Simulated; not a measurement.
# NdAg2B, PBE: a self-consistent calculation at fixed positions

Program: an electronic-structure code (development build), plane waves with its own PAW datasets. The cell is a known structure type with other elements put in, then strained and with its atoms displaced. It was generated, and needn't be a real material.

## Input

Lengths are in Å, energies in eV and positions fractional. Keys for the starting density, mixing and convergence are left out.

```yaml
crystal:
  lattice:
    - [-0.004343, 3.296097, 3.290339]
    - [3.286843, 0.005499, 3.280497]
    - [3.292764, 3.292175, -0.000422]
  atoms:
    - { symbol: Nd, position: [0.468512, 0.511295, 0.5182] }
    - { symbol: Ag, position: [0.24112, 0.26125, 0.230809] }
    - { symbol: Ag, position: [0.74472, 0.743861, 0.743231] }
    - { symbol: B, position: [0.968639, 0.007049, 0.015726] }
kpoints:
  mp_grid: { grid: [5, 5, 5], shift: [0.5, 0.0, 0.0] }
magnetization:
  spin_polarized: false
scf:
  occupations: { method: fermi_dirac }
  lower_state_search: "off"
hamiltonian:
  pseudopotentials: { kind: paw }
  xc: pbe
basis:
  ecutwfc: 420
```

## Result

- Free energy: -22663.9746 eV per cell, -5665.9937 eV per atom (its zero depends on the PAW datasets)
- Energy extrapolated to zero smearing: -22663.7023 eV per cell
- Valence electrons: 55
- k-points at the start of the run: 63
- Spin: not polarised

Electrons near each atom are the smooth valence density's integral over a sphere (radii in Å: Nd 1.40, Ag 1.40, B 1.15). The spheres may overlap, only waves up to 11 Å⁻¹ are summed, and the values aren't ionic charges.

| Atom | Electrons |
|---|---|
| Nd 1 | 11.71 |
| Ag 2 | 18.20 |
| Ag 3 | 18.20 |
| B 4 | 2.17 |

Long-wave Fourier components of the smooth valence density, as its integral over the cell times exp(-iG·r), in electrons:

| h k l | d, Å | Re | Im |
|---|---|---|---|
| 1 0 0 | 3.805 | -6.14 | -1.29 |
| 0 0 1 | 3.800 | -5.41 | 0.88 |
| 1 1 1 | 3.799 | -6.47 | 0.01 |
| 0 1 0 | 3.790 | -8.14 | 0.54 |
| 0 1 1 | 3.292 | -18.1 | -3.33 |
| 1 0 1 | 3.291 | -17.8 | -2.62 |
| 1 1 0 | 3.286 | -18.1 | 0.39 |
| 1 0 -1 | 2.329 | 24.9 | 0.77 |
| 2 1 1 | 2.329 | 24.8 | 4.16 |
| 1 1 2 | 2.328 | 24.7 | 3.36 |
| 1 -1 0 | 2.327 | 24.9 | 2.52 |
| 0 1 -1 | 2.322 | 24.8 | -1.73 |
| 1 2 1 | 2.322 | 24.9 | 1.63 |
| 1 -1 -1 | 1.987 | -2.99 | -1.05 |

This state isn't known to be the ground state.
